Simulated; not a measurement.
# NiCr2S4, r2SCAN +U: a self-consistent calculation at fixed positions

Program: an electronic-structure code (development build), plane waves with its own PAW datasets. The cell is strained, with displaced atoms. It was generated, and needn't be a real material.

## Input

Lengths are in Å, energies in eV and positions fractional. Keys for the starting density, mixing and convergence are left out.

```yaml
crystal:
  lattice:
    - [-0.000854, 3.474846, -0.008929]
    - [5.96198, -0.001484, 0.025083]
    - [-2.902486, 1.75268, -5.640014]
  atoms:
    - { symbol: Ni, position: [0.475405, 0.550918, 0.983443], spin: 2.0 }
    - { symbol: Cr, position: [0.206777, 0.783987, 0.540252], spin: -3.0 }
    - { symbol: Cr, position: [0.75585, 0.277837, 0.499558], spin: -3.0 }
    - { symbol: S, position: [0.899051, 0.464787, 0.222105] }
    - { symbol: S, position: [0.175447, 0.463007, 0.695521] }
    - { symbol: S, position: [0.391527, 0.927787, 0.227354] }
    - { symbol: S, position: [0.635186, 0.036523, 0.754362] }
kpoints:
  mp_grid: { grid: [5, 4, 3], shift: [0.0, 0.0, 0.0] }
magnetization:
  spin_polarized: true
scf:
  occupations: { method: fermi_dirac }
hamiltonian:
  pseudopotentials: { kind: paw }
  xc: r2scan
  hubbard:
    projectors: atomic
    sites:
      - { species: Cr, l: d, u_eff: 2.16 }
      - { species: Ni, l: d, u_eff: 3.76 }
    double_counting: amf
basis:
  ecutwfc: 500
```

## Result

- Free energy: -16238.9651 eV per cell, -2319.8522 eV per atom (its zero depends on the PAW datasets)
- Energy extrapolated to zero smearing: -16238.9572 eV per cell
- Valence electrons: 70
- k-points at the start of the run: 31
- Spin: collinear
- Total spin moment of the cell: about -4.0 μB

Electrons near each atom are the smooth valence density's integral over a sphere (radii in Å: Ni 1.38, Cr 1.40, S 1.32). The spheres may overlap, only waves up to 11 Å⁻¹ are summed, and the values aren't ionic charges. The spin moments are the program's own, from other spheres that don't overlap.

| Atom | Electrons | Spin moment, μB |
|---|---|---|
| Ni 1 | 17.65 | 1.41 |
| Cr 2 | 13.29 | -2.42 |
| Cr 3 | 13.63 | -2.21 |
| S 4 | 5.38 | 0.04 |
| S 5 | 5.86 | -0.01 |
| S 6 | 5.52 | 0.00 |
| S 7 | 5.46 | 0.04 |

Long-wave Fourier components of the smooth valence density, as the integral over the cell of the density times exp(-iG·r), in electrons:

| h k l | d, Å | Re | Im |
|---|---|---|---|
| 0 0 1 | 5.623 | -7.67 | 4.44 |
| 0 1 0 | 5.289 | -15.0 | 3.89 |
| 0 1 -1 | 5.246 | -13.7 | 6.24 |
| 1 0 1 | 3.325 | -14.4 | -3.43 |
| 1 0 0 | 3.315 | -11.4 | -2.37 |
| 0 1 1 | 3.188 | -13.3 | 4.49 |
| 0 1 -2 | 3.160 | -16.5 | 5.06 |
| 1 -1 1 | 3.003 | 23.3 | 12.0 |
| 1 1 0 | 3.001 | 26.0 | -3.62 |
| 0 2 -1 | 2.981 | 24.4 | -14.6 |
| 0 0 2 | 2.812 | 20.9 | -4.57 |
| 1 1 1 | 2.658 | -10.8 | 1.62 |
| 1 -1 0 | 2.649 | -10.8 | 2.57 |
| 1 -1 2 | 2.648 | -0.64 | 6.77 |

This state isn't known to be the ground state.
